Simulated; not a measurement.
# Ba2Hf2F12, PBE: a self-consistent calculation at fixed positions

Program: an electronic-structure code (development build), plane waves with its own PAW datasets. The cell is a known structure type with other elements put in, then strained and with its atoms displaced. It was generated, and needn't be a real material.

## Input

Lengths are in Å, energies in eV and positions fractional. Keys for the starting density, mixing and convergence are left out.

```yaml
crystal:
  lattice:
    - [3.776171, 5.981504, -0.203131]
    - [4.036744, -6.157736, -0.222065]
    - [0.305071, -0.009188, -5.511175]
  atoms:
    - { symbol: Ba, position: [0.246621, 0.762728, 0.575137] }
    - { symbol: Ba, position: [0.740617, 0.244506, 0.447116] }
    - { symbol: Hf, position: [0.260523, 0.263287, 0.987334] }
    - { symbol: Hf, position: [0.751813, 0.766821, 0.002894] }
    - { symbol: F, position: [0.419881, 0.580664, 0.834067] }
    - { symbol: F, position: [0.068421, 0.929503, 0.838678] }
    - { symbol: F, position: [0.579901, 0.437743, 0.132042] }
    - { symbol: F, position: [0.923978, 0.06984, 0.151226] }
    - { symbol: F, position: [0.683985, 0.940284, 0.74998] }
    - { symbol: F, position: [0.81968, 0.57491, 0.744706] }
    - { symbol: F, position: [0.910685, 0.654858, 0.23907] }
    - { symbol: F, position: [0.595533, 0.849179, 0.243883] }
    - { symbol: F, position: [0.324222, 0.09099, 0.257804] }
    - { symbol: F, position: [0.17052, 0.394959, 0.237092] }
    - { symbol: F, position: [0.044035, 0.323865, 0.773052] }
    - { symbol: F, position: [0.420776, 0.171437, 0.754594] }
kpoints:
  mp_grid: { grid: [3, 3, 4], shift: [0.0, 0.5, 0.5] }
magnetization:
  spin_polarized: false
scf:
  occupations: { method: fermi_dirac }
  lower_state_search: "off"
hamiltonian:
  pseudopotentials: { kind: paw }
  xc: pbe
basis:
  ecutwfc: 420
```

## Result

- Free energy: -53068.8884 eV per cell, -3316.8055 eV per atom (its zero depends on the PAW datasets)
- Energy extrapolated to zero smearing: -53068.8884 eV per cell
- Valence electrons: 156
- k-points at the start of the run: 18
- Spin: not polarised

Electrons near each atom are the smooth valence density's integral over a sphere (radii in Å: Ba 1.40, Hf 1.40, F 0.96). The spheres may overlap, only waves up to 11 Å⁻¹ are summed, and the values aren't ionic charges.

| Atom | Electrons |
|---|---|
| Ba 1 | 7.31 |
| Ba 2 | 7.32 |
| Hf 3 | 24.08 |
| Hf 4 | 24.00 |
| F 5 | 6.72 |
| F 6 | 6.73 |
| F 7 | 6.72 |
| F 8 | 6.73 |
| F 9 | 6.74 |
| F 10 | 6.69 |
| F 11 | 6.71 |
| F 12 | 6.76 |
| F 13 | 6.72 |
| F 14 | 6.76 |
| F 15 | 6.70 |
| F 16 | 6.76 |

Long-wave Fourier components of the smooth valence density, as its integral over the cell times exp(-iG·r), in electrons:

| h k l | d, Å | Re | Im |
|---|---|---|---|
| 0 1 0 | 6.678 | 2.30 | -2.57 |
| 1 0 0 | 6.418 | -0.06 | 3.07 |
| 1 -1 0 | 6.065 | 47.2 | 2.04 |
| 0 0 1 | 5.487 | 48.8 | 3.28 |
| 0 1 1 | 4.449 | -3.79 | -0.94 |
| 1 0 1 | 4.370 | 4.84 | 0.27 |
| 1 -1 1 | 4.070 | 58.3 | 2.48 |
| 1 -1 -1 | 4.068 | 57.8 | 5.73 |
| 0 1 -1 | 4.057 | 0.63 | -0.18 |
| 1 0 -1 | 3.995 | -4.29 | 0.30 |
| 1 1 0 | 3.886 | -45.5 | 4.10 |
| 1 -2 0 | 3.653 | 0.62 | 2.92 |
| 2 -1 0 | 3.524 | -3.75 | 0.08 |
| 1 1 1 | 3.349 | -32.0 | 8.48 |

This state isn't known to be the ground state.
